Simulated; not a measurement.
# NiAs, PBE: a self-consistent calculation at fixed positions

Program: an electronic-structure code (development build), plane waves with its own PAW datasets. The cell is a known structure type with other elements put in, at an estimated volume. It was generated, and needn't be a real material.

## Input

Lengths are in Å, energies in eV and positions fractional. Keys for the starting density, mixing and convergence are left out.

```yaml
crystal:
  lattice:
    - [0.0, 2.53340496, 2.53340496]
    - [2.53340496, 0.0, 2.53340496]
    - [2.53340496, 2.53340496, 0.0]
  atoms:
    - { symbol: Ni, position: [0.0, 0.0, 0.0], spin: 3.0 }
    - { symbol: As, position: [0.5, 0.5, 0.5] }
kpoints:
  mp_grid: { grid: [6, 6, 6], shift: [0.0, 0.0, 0.0] }
magnetization:
  spin_polarized: true
scf:
  occupations: { method: fermi_dirac, width: 0.0751 }
hamiltonian:
  pseudopotentials: { kind: paw }
  xc: pbe
basis:
  ecutwfc: 420
```

## Result

- Free energy: -10695.8255 eV per cell, -5347.9127 eV per atom (its zero depends on the PAW datasets)
- Energy extrapolated to zero smearing: -10695.8077 eV per cell
- Valence electrons: 33
- k-points at the start of the run: 16
- Spin: collinear, with every site's spin moment under 0.01 μB

Electrons near each atom are the smooth valence density's integral over a sphere (radii in Å: Ni 1.38, As 1.40). The spheres may overlap, only waves up to 11 Å⁻¹ are summed, and the values aren't ionic charges.

| Atom | Electrons |
|---|---|
| Ni 1 | 17.58 |
| As 2 | 14.03 |

Long-wave Fourier components of the smooth valence density, as the integral over the cell of the density times exp(-iG·r), in electrons:

| h k l | d, Å | Re | Im |
|---|---|---|---|
| 0 0 1 | 2.925 | 3.59 | 0.00 |
| 0 1 0 | 2.925 | 3.59 | 0.00 |
| 1 0 0 | 2.925 | 3.59 | 0.00 |
| 1 1 1 | 2.925 | 3.59 | 0.00 |
| 0 1 1 | 2.533 | 21.2 | 0.00 |
| 1 0 1 | 2.533 | 21.2 | 0.00 |
| 1 1 0 | 2.533 | 21.2 | 0.00 |
| 0 1 -1 | 1.791 | 15.9 | 0.00 |
| 1 0 -1 | 1.791 | 15.9 | 0.00 |
| 1 1 2 | 1.791 | 15.9 | 0.00 |
| 1 2 1 | 1.791 | 15.9 | 0.00 |
| 1 -1 0 | 1.791 | 15.9 | 0.00 |
| 2 1 1 | 1.791 | 15.9 | 0.00 |
| 0 1 2 | 1.528 | 2.80 | 0.00 |

This state isn't known to be the ground state.
